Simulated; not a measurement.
# Ge2Mn2Sn2, a composed functional: a self-consistent calculation at fixed positions

Program: an electronic-structure code (development build), plane waves with its own PAW datasets. The cell is disordered. It was generated, and needn't be a real material.

## Input

Lengths are in Å, energies in eV and positions fractional. Keys for the starting density, mixing and convergence are left out.

```yaml
crystal:
  lattice:
    - [5.7451, 0.886624, -1.023252]
    - [-0.436122, 4.825612, 0.47926]
    - [0.719427, 0.497093, 4.880609]
  atoms:
    - { symbol: Ge, position: [0.722334, 0.802462, 0.914203] }
    - { symbol: Ge, position: [0.096914, 0.659812, 0.636458] }
    - { symbol: Mn, position: [0.9158, 0.214782, 0.43761] }
    - { symbol: Mn, position: [0.502236, 0.911532, 0.391713] }
    - { symbol: Sn, position: [0.518913, 0.349973, 0.738824] }
    - { symbol: Sn, position: [0.13764, 0.047429, 0.979639] }
kpoints:
  mp_grid: { grid: [3, 4, 4], shift: [0.5, 0.5, 0.5] }
magnetization:
  spin_polarized: false
scf:
  occupations: { method: fermi_dirac }
  lower_state_search: "off"
hamiltonian:
  pseudopotentials: { kind: paw }
  xc: { exchange: r2scan, correlation: pbe }
basis:
  ecutwfc: 500
```

## Result

- Free energy: -28479.8607 eV per cell, -4746.6434 eV per atom (its zero depends on the PAW datasets)
- Energy extrapolated to zero smearing: -28479.7154 eV per cell
- Valence electrons: 86
- k-points at the start of the run: 24
- Spin: not polarised

Electrons near each atom are the smooth valence density's integral over a sphere (radii in Å: Ge 1.40, Mn 1.40, Sn 1.40). The spheres may overlap, only waves up to 11 Å⁻¹ are summed, and the values aren't ionic charges.

| Atom | Electrons |
|---|---|
| Ge 1 | 12.78 |
| Ge 2 | 12.79 |
| Mn 3 | 14.01 |
| Mn 4 | 13.98 |
| Sn 5 | 12.19 |
| Sn 6 | 12.19 |

Long-wave Fourier components of the smooth valence density, as its integral over the cell times exp(-iG·r), in electrons:

| h k l | d, Å | Re | Im |
|---|---|---|---|
| 1 0 0 | 5.895 | 2.14 | 4.51 |
| 0 0 1 | 4.873 | -9.30 | 14.5 |
| 0 1 0 | 4.781 | 15.1 | 3.34 |
| 1 1 0 | 3.804 | -1.88 | -3.84 |
| 1 0 -1 | 3.799 | -2.12 | -0.32 |
| 0 1 1 | 3.778 | 1.76 | -8.01 |
| 1 0 1 | 3.714 | 0.50 | 0.79 |
| 1 -1 0 | 3.629 | -1.13 | 4.96 |
| 1 1 1 | 3.211 | -25.5 | 2.62 |
| 1 -1 -1 | 3.152 | 14.4 | -20.6 |
| 0 1 -1 | 3.136 | 9.73 | 18.7 |
| 2 0 0 | 2.947 | 16.1 | -13.4 |
| 1 1 -1 | 2.824 | 13.3 | -5.45 |
| 1 -1 1 | 2.717 | 41.5 | -1.76 |

This state isn't known to be the ground state.
